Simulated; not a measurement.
# NaB, PBE: a self-consistent calculation at fixed positions

Program: an electronic-structure code (development build), plane waves with its own PAW datasets. The cell is a known structure type with other elements put in, at an estimated volume. It was generated, and needn't be a real material.

## Input

Lengths are in Å, energies in eV and positions fractional. Keys for the starting density, mixing and convergence are left out.

```yaml
crystal:
  lattice:
    - [0.0, 2.469719, 2.469719]
    - [2.469719, 0.0, 2.469719]
    - [2.469719, 2.469719, 0.0]
  atoms:
    - { symbol: Na, position: [0.0, 0.0, 0.0] }
    - { symbol: B, position: [0.5, 0.5, 0.5] }
kpoints:
  mp_grid: { grid: [6, 6, 6], shift: [0.0, 0.0, 0.0] }
magnetization:
  spin_polarized: false
scf:
  occupations: { method: fermi_dirac, width: 0.0406 }
  lower_state_search: "off"
hamiltonian:
  pseudopotentials: { kind: paw }
  xc: pbe
basis:
  ecutwfc: 420
```

## Result

- Free energy: -1638.3580 eV per cell, -819.1790 eV per atom (its zero depends on the PAW datasets)
- Energy extrapolated to zero smearing: -1638.3523 eV per cell
- Valence electrons: 12
- k-points at the start of the run: 16
- Spin: not polarised

Electrons near each atom are the smooth valence density's integral over a sphere (radii in Å: Na 1.40, B 1.15). The spheres may overlap, only waves up to 11 Å⁻¹ are summed, and the values aren't ionic charges.

| Atom | Electrons |
|---|---|
| Na 1 | 8.64 |
| B 2 | 2.20 |

Long-wave Fourier components of the smooth valence density, as its integral over the cell times exp(-iG·r), in electrons:

| h k l | d, Å | Re | Im |
|---|---|---|---|
| 0 0 1 | 2.852 | 5.38 | 0.00 |
| 0 1 0 | 2.852 | 5.38 | 0.00 |
| 1 0 0 | 2.852 | 5.38 | 0.00 |
| 1 1 1 | 2.852 | 5.38 | 0.00 |
| 0 1 1 | 2.470 | 6.86 | 0.00 |
| 1 0 1 | 2.470 | 6.86 | 0.00 |
| 1 1 0 | 2.470 | 6.86 | 0.00 |
| 0 1 -1 | 1.746 | 4.95 | 0.00 |
| 1 0 -1 | 1.746 | 4.95 | 0.00 |
| 1 1 2 | 1.746 | 4.95 | 0.00 |
| 1 2 1 | 1.746 | 4.95 | 0.00 |
| 1 -1 0 | 1.746 | 4.95 | 0.00 |
| 2 1 1 | 1.746 | 4.95 | 0.00 |
| 0 1 2 | 1.489 | 3.90 | 0.00 |

This state isn't known to be the ground state.
